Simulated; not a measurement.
# K4Hg2S4, PBE: a self-consistent calculation at fixed positions

Program: an electronic-structure code (development build), plane waves with its own PAW datasets. The cell is a known structure type with other elements put in, then strained and with its atoms displaced. It was generated, and needn't be a real material.

## Input

Lengths are in Å, energies in eV and positions fractional. Keys for the starting density, mixing and convergence are left out.

```yaml
crystal:
  lattice:
    - [4.470749, -0.015725, 0.037843]
    - [-0.031163, 8.695542, 0.000458]
    - [-2.085285, 0.007901, 6.623427]
  atoms:
    - { symbol: K, position: [0.656219, 0.160065, 0.416391] }
    - { symbol: K, position: [0.390635, 0.655943, 0.099484] }
    - { symbol: K, position: [0.358038, 0.854333, 0.608884] }
    - { symbol: K, position: [0.632156, 0.338057, 0.929652] }
    - { symbol: Hg, position: [0.992595, 0.999892, 0.007472] }
    - { symbol: Hg, position: [0.983211, 0.498209, 0.503624] }
    - { symbol: S, position: [0.215116, 0.368378, 0.249993] }
    - { symbol: S, position: [0.805517, 0.879613, 0.276318] }
    - { symbol: S, position: [0.780986, 0.649467, 0.734047] }
    - { symbol: S, position: [0.201404, 0.132459, 0.719231] }
kpoints:
  mp_grid: { grid: [4, 2, 3], shift: [0.0, 0.0, 0.0] }
magnetization:
  spin_polarized: false
scf:
  occupations: { method: cold, width: 0.0238 }
  lower_state_search: "off"
hamiltonian:
  pseudopotentials: { kind: paw }
  xc: pbe
basis:
  ecutwfc: 420
```

## Result

- Free energy: -37391.3930 eV per cell, -3739.1393 eV per atom (its zero depends on the PAW datasets)
- Energy extrapolated to zero smearing: -37391.3930 eV per cell
- Valence electrons: 100
- k-points at the start of the run: 14
- Spin: not polarised

Electrons near each atom are the smooth valence density's integral over a sphere (radii in Å: K 1.40, Hg 1.40, S 1.32). The spheres may overlap, only waves up to 11 Å⁻¹ are summed, and the values aren't ionic charges.

| Atom | Electrons |
|---|---|
| K 1 | 8.00 |
| K 2 | 7.92 |
| K 3 | 8.02 |
| K 4 | 7.93 |
| Hg 5 | 18.48 |
| Hg 6 | 18.52 |
| S 7 | 5.28 |
| S 8 | 5.30 |
| S 9 | 5.30 |
| S 10 | 5.27 |

Long-wave Fourier components of the smooth valence density, as its integral over the cell times exp(-iG·r), in electrons:

| h k l | d, Å | Re | Im |
|---|---|---|---|
| 0 1 0 | 8.695 | 1.27 | -0.71 |
| 0 0 1 | 6.641 | -1.86 | -0.68 |
| 0 1 1 | 5.278 | 18.3 | 0.66 |
| 0 1 -1 | 5.277 | 20.6 | -0.46 |
| 0 2 0 | 4.348 | 19.7 | 0.74 |
| 1 0 0 | 4.276 | 18.4 | 3.30 |
| 1 0 -1 | 4.196 | -3.26 | -0.60 |
| 1 -1 0 | 3.847 | -2.92 | -0.09 |
| 1 1 0 | 3.827 | 5.76 | -1.51 |
| 1 -1 -1 | 3.789 | 20.7 | 3.75 |
| 1 1 -1 | 3.769 | 21.7 | 4.67 |
| 0 2 1 | 3.638 | 1.47 | -0.50 |
| 0 2 -1 | 3.637 | -2.85 | 1.83 |
| 0 0 2 | 3.320 | 23.8 | -4.26 |

This state isn't known to be the ground state.
